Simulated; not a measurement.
# Ga2H2I2, r2SCAN: a self-consistent calculation at fixed positions

Program: an electronic-structure code (development build), plane waves with its own PAW datasets. The cell is a known structure type with other elements put in, at an estimated volume, with no exact symmetry. It was generated, and needn't be a real material.

## Input

Lengths are in Å, energies in eV and positions fractional. Keys for the starting density, mixing and convergence are left out.

```yaml
crystal:
  lattice:
    - [4.30992775, 0.00098382, -0.00225244]
    - [0.00098382, 4.31209754, 0.02520001]
    - [-0.00366942, 0.04106167, 6.99244485]
  atoms:
    - { symbol: Ga, position: [0.027511, 0.494001, 0.183398] }
    - { symbol: Ga, position: [0.466414, 0.996532, 0.817292] }
    - { symbol: H, position: [0.030529, 0.984523, 0.964937] }
    - { symbol: H, position: [0.507593, 0.467308, 0.018526] }
    - { symbol: I, position: [0.941027, 0.554343, 0.67694] }
    - { symbol: I, position: [0.449636, 0.054428, 0.3394] }
kpoints:
  mp_grid: { grid: [4, 4, 3], shift: [0.0, 0.5, 0.0] }
magnetization:
  spin_polarized: false
scf:
  occupations: { method: cold, width: 0.0145 }
  lower_state_search: "off"
hamiltonian:
  pseudopotentials: { kind: paw }
  xc: r2scan
basis:
  ecutwfc: 500
```

## Result

- Free energy: -22665.6217 eV per cell, -3777.6036 eV per atom (its zero depends on the PAW datasets)
- Energy extrapolated to zero smearing: -22665.6216 eV per cell
- Valence electrons: 62
- k-points at the start of the run: 24
- Spin: not polarised

Electrons near each atom are the smooth valence density's integral over a sphere (radii in Å: Ga 1.40, H 0.66, I 1.40). The spheres may overlap, only waves up to 11 Å⁻¹ are summed, and the values aren't ionic charges.

| Atom | Electrons |
|---|---|
| Ga 1 | 11.55 |
| Ga 2 | 11.53 |
| H 3 | 0.52 |
| H 4 | 0.52 |
| I 5 | 15.05 |
| I 6 | 15.06 |

Long-wave Fourier components of the smooth valence density, as its integral over the cell times exp(-iG·r), in electrons:

| h k l | d, Å | Re | Im |
|---|---|---|---|
| 0 0 1 | 6.992 | -3.28 | 0.83 |
| 0 1 0 | 4.312 | -0.02 | -0.26 |
| 1 0 0 | 4.310 | -0.16 | -3.49 |
| 0 1 1 | 3.689 | -8.43 | -0.84 |
| 1 0 -1 | 3.671 | 7.61 | -3.47 |
| 1 0 1 | 3.667 | -5.47 | 0.22 |
| 0 1 -1 | 3.651 | 6.43 | 1.21 |
| 0 0 2 | 3.496 | -23.3 | 1.41 |
| 1 1 0 | 3.049 | -36.9 | -0.88 |
| 1 -1 0 | 3.048 | -32.3 | -13.2 |
| 1 -1 -1 | 2.803 | -2.37 | 5.60 |
| 1 1 1 | 2.803 | 6.87 | -0.57 |
| 1 1 -1 | 2.787 | 0.12 | -0.08 |
| 1 -1 1 | 2.784 | 5.19 | 5.46 |

This state isn't known to be the ground state.
